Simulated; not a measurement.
# Ir2Rb2I6, LDA: a self-consistent calculation at fixed positions

Program: an electronic-structure code (development build), plane waves with its own PAW datasets. The cell is a known structure type with other elements put in, then strained and with its atoms displaced. It was generated, and needn't be a real material.

## Input

Lengths are in Å, energies in eV and positions fractional. Keys for the starting density, mixing and convergence are left out.

```yaml
crystal:
  lattice:
    - [3.322487, 3.9193, 5.818676]
    - [3.324486, -3.918371, 5.816909]
    - [8.609429, -0.002199, -0.005222]
  atoms:
    - { symbol: Ir, position: [0.967918, 0.025529, 0.979293] }
    - { symbol: Ir, position: [0.511297, 0.455158, 0.526129] }
    - { symbol: Rb, position: [0.713003, 0.736768, 0.750513] }
    - { symbol: Rb, position: [0.269275, 0.246953, 0.244586] }
    - { symbol: I, position: [0.253834, 0.808367, 0.175028] }
    - { symbol: I, position: [0.224902, 0.727226, 0.828556] }
    - { symbol: I, position: [0.724332, 0.223351, 0.823835] }
    - { symbol: I, position: [0.78942, 0.29335, 0.156009] }
    - { symbol: I, position: [0.77842, 0.695264, 0.358611] }
    - { symbol: I, position: [0.284113, 0.275656, 0.624692] }
kpoints:
  mp_grid: { grid: [3, 3, 3], shift: [0.0, 0.0, 0.0] }
magnetization:
  spin_polarized: true
  magnetic_field: 143.85
scf:
  occupations: { method: fermi_dirac, width: 0.0649 }
hamiltonian:
  pseudopotentials: { kind: paw }
  xc: lda
total_charge: 1
basis:
  ecutwfc: 420
```

## Result

- Free energy: -73808.8462 eV per cell, -7380.8846 eV per atom (its zero depends on the PAW datasets)
- Energy extrapolated to zero smearing: -73808.7519 eV per cell
- Valence electrons: 153
- k-points at the start of the run: 14
- Spin: collinear
- Total spin moment of the cell: about 2.3 μB

Electrons near each atom are the smooth valence density's integral over a sphere (radii in Å: Ir 1.40, Rb 1.40, I 1.40). The spheres may overlap, only waves up to 11 Å⁻¹ are summed, and the values aren't ionic charges. The spin moments are the program's own, from other spheres that don't overlap.

| Atom | Electrons | Spin moment, μB |
|---|---|---|
| Ir 1 | 16.05 | 0.32 |
| Ir 2 | 15.57 | 0.87 |
| Rb 3 | 7.43 | 0.00 |
| Rb 4 | 7.42 | 0.01 |
| I 5 | 15.01 | 0.06 |
| I 6 | 15.04 | 0.03 |
| I 7 | 15.25 | 0.06 |
| I 8 | 15.05 | 0.05 |
| I 9 | 14.99 | 0.07 |
| I 10 | 15.12 | 0.10 |

Long-wave Fourier components of the smooth valence density, as its integral over the cell times exp(-iG·r), in electrons:

| h k l | d, Å | Re | Im |
|---|---|---|---|
| 0 0 1 | 7.478 | 9.50 | 4.14 |
| 1 0 0 | 6.503 | -0.10 | 3.54 |
| 0 1 0 | 6.500 | -5.84 | -7.50 |
| 1 1 1 | 6.371 | 22.9 | 1.10 |
| 1 1 0 | 5.820 | 40.9 | 1.30 |
| 0 1 1 | 5.760 | 41.2 | 1.70 |
| 1 0 1 | 5.757 | 36.1 | -4.69 |
| 1 0 -1 | 4.348 | 21.9 | 10.4 |
| 0 1 -1 | 4.345 | 21.3 | 1.56 |
| 1 1 2 | 4.244 | 4.08 | 4.62 |
| 1 -1 0 | 3.919 | 8.23 | -11.1 |
| 2 1 1 | 3.880 | 11.8 | 7.86 |
| 1 2 1 | 3.880 | 9.82 | 4.97 |
| 1 1 -1 | 3.775 | 55.1 | -12.6 |

This state isn't known to be the ground state.
